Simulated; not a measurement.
# Br2O4Sr2Bi2, a composed functional: a self-consistent calculation at fixed positions

Program: an electronic-structure code (development build), plane waves with its own PAW datasets. The cell is a known structure type with other elements put in, then strained and with its atoms displaced. It was generated, and needn't be a real material. It carries a charge of +1 e.

## Input

Lengths are in Å, energies in eV and positions fractional. Keys for the starting density, mixing and convergence are left out.

```yaml
crystal:
  lattice:
    - [5.660292, -0.037904, 0.071674]
    - [2.873827, -6.583947, 0.074832]
    - [-0.070014, 0.033055, -5.610155]
  atoms:
    - { symbol: Br, position: [0.801701, 0.491057, 0.752019] }
    - { symbol: Br, position: [0.287949, 0.482763, 0.289353] }
    - { symbol: O, position: [0.242561, 0.016792, 0.971999] }
    - { symbol: O, position: [0.763619, 0.024573, 0.490889] }
    - { symbol: O, position: [0.716501, 0.013806, 0.036963] }
    - { symbol: O, position: [0.290762, 0.020667, 0.473087] }
    - { symbol: Sr, position: [0.4198, 0.217535, 0.775823] }
    - { symbol: Sr, position: [0.631035, 0.809075, 0.242007] }
    - { symbol: Bi, position: [0.063011, 0.840392, 0.647674] }
    - { symbol: Bi, position: [0.976716, 0.08145, 0.22459] }
kpoints:
  mp_grid: { grid: [4, 3, 3], shift: [0.5, 0.5, 0.0] }
magnetization:
  spin_polarized: false
scf:
  occupations: { method: fermi_dirac }
  lower_state_search: "off"
hamiltonian:
  pseudopotentials: { kind: paw }
  xc: { exchange: pbe, correlation: lda }
total_charge: 1
basis:
  ecutwfc: 420
```

## Result

- Free energy: -40122.3874 eV per cell, -4012.2387 eV per atom (its zero depends on the PAW datasets)
- Energy extrapolated to zero smearing: -40122.3490 eV per cell
- Valence electrons: 87
- k-points at the start of the run: 18
- Spin: not polarised

Electrons near each atom are the smooth valence density's integral over a sphere (radii in Å: Br 1.40, O 0.95, Sr 1.40, Bi 1.40). The spheres may overlap, only waves up to 11 Å⁻¹ are summed, and the values aren't ionic charges.

| Atom | Electrons |
|---|---|
| Br 1 | 6.07 |
| Br 2 | 6.07 |
| O 3 | 5.68 |
| O 4 | 5.88 |
| O 5 | 5.79 |
| O 6 | 5.66 |
| Sr 7 | 8.13 |
| Sr 8 | 8.29 |
| Bi 9 | 12.94 |
| Bi 10 | 13.18 |

Long-wave Fourier components of the smooth valence density, as the integral over the cell of the density times exp(-iG·r), in electrons:

| h k l | d, Å | Re | Im |
|---|---|---|---|
| 0 1 0 | 6.564 | 33.4 | 0.33 |
| 0 0 1 | 5.609 | -5.00 | -3.66 |
| 1 1 0 | 5.221 | 6.07 | 5.54 |
| 1 0 0 | 5.172 | 9.18 | -1.02 |
| 0 1 -1 | 4.289 | -0.33 | 1.08 |
| 0 1 1 | 4.240 | -0.68 | -13.3 |
| 1 1 -1 | 3.876 | 0.27 | -2.58 |
| 1 0 -1 | 3.837 | -9.88 | 3.51 |
| 1 1 1 | 3.770 | -9.46 | -6.57 |
| 1 0 1 | 3.768 | 0.80 | 2.32 |
| 1 2 0 | 3.484 | 7.86 | 1.18 |
| 1 -1 0 | 3.440 | 10.6 | -3.63 |
| 0 2 0 | 3.282 | 17.5 | -1.63 |
| 1 2 -1 | 2.993 | 25.9 | -3.28 |

This state isn't known to be the ground state.
